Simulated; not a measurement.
# Ca4I2P2, PBE: a self-consistent calculation at fixed positions

Program: an electronic-structure code (development build), plane waves with its own PAW datasets. The cell is strained, with displaced atoms. It was generated, and needn't be a real material.

## Input

Lengths are in Å, energies in eV and positions fractional. Keys for the starting density, mixing and convergence are left out.

```yaml
crystal:
  lattice:
    - [6.473757, 3.717044, -0.065098]
    - [-2.183762, 3.761805, 0.001769]
    - [2.100541, 1.209394, 7.346846]
  atoms:
    - { symbol: Ca, position: [0.260726, 0.510015, 0.702142] }
    - { symbol: Ca, position: [0.739947, 0.99016, 0.706839] }
    - { symbol: Ca, position: [0.240762, 0.992519, 0.291125] }
    - { symbol: Ca, position: [0.731875, 0.468058, 0.332185] }
    - { symbol: I, position: [0.066883, 0.949049, 0.961279] }
    - { symbol: I, position: [0.518426, 0.485365, 0.02025] }
    - { symbol: P, position: [0.972839, 0.520687, 0.512596] }
    - { symbol: P, position: [0.492239, 0.052409, 0.518533] }
kpoints:
  mp_grid: { grid: [3, 4, 3], shift: [0.0, 0.0, 0.5] }
magnetization:
  spin_polarized: false
scf:
  occupations: { method: fermi_dirac, width: 0.0805 }
  lower_state_search: "off"
hamiltonian:
  pseudopotentials: { kind: paw }
  xc: pbe
basis:
  ecutwfc: 420
```

## Result

- Free energy: -23815.0147 eV per cell, -2976.8768 eV per atom (its zero depends on the PAW datasets)
- Energy extrapolated to zero smearing: -23815.0147 eV per cell
- Valence electrons: 84
- k-points at the start of the run: 19
- Spin: not polarised

Electrons near each atom are the smooth valence density's integral over a sphere (radii in Å: Ca 1.40, I 1.40, P 1.39). The spheres may overlap, only waves up to 11 Å⁻¹ are summed, and the values aren't ionic charges.

| Atom | Electrons |
|---|---|
| Ca 1 | 8.51 |
| Ca 2 | 8.47 |
| Ca 3 | 8.37 |
| Ca 4 | 8.53 |
| I 5 | 15.19 |
| I 6 | 15.16 |
| P 7 | 4.50 |
| P 8 | 4.57 |

Long-wave Fourier components of the smooth valence density, as the integral over the cell of the density times exp(-iG·r), in electrons:

| h k l | d, Å | Re | Im |
|---|---|---|---|
| 0 0 1 | 7.368 | 9.67 | 3.39 |
| 1 0 0 | 7.109 | -2.87 | -3.98 |
| 1 0 1 | 6.136 | -0.01 | -2.16 |
| 1 0 -1 | 4.479 | -1.39 | -9.56 |
| 0 1 0 | 4.350 | -0.64 | 2.06 |
| 1 0 2 | 3.775 | -1.11 | 7.95 |
| 0 1 1 | 3.747 | -1.57 | 7.14 |
| 0 1 -1 | 3.744 | 3.64 | -0.18 |
| 1 -1 0 | 3.718 | 14.7 | -12.4 |
| 1 1 0 | 3.703 | 21.0 | -0.48 |
| 0 0 2 | 3.684 | 7.44 | 3.27 |
| 2 0 1 | 3.669 | 21.8 | -11.3 |
| 2 0 0 | 3.555 | -1.11 | -12.3 |
| 1 -1 1 | 3.554 | 2.53 | -6.52 |

This state isn't known to be the ground state.
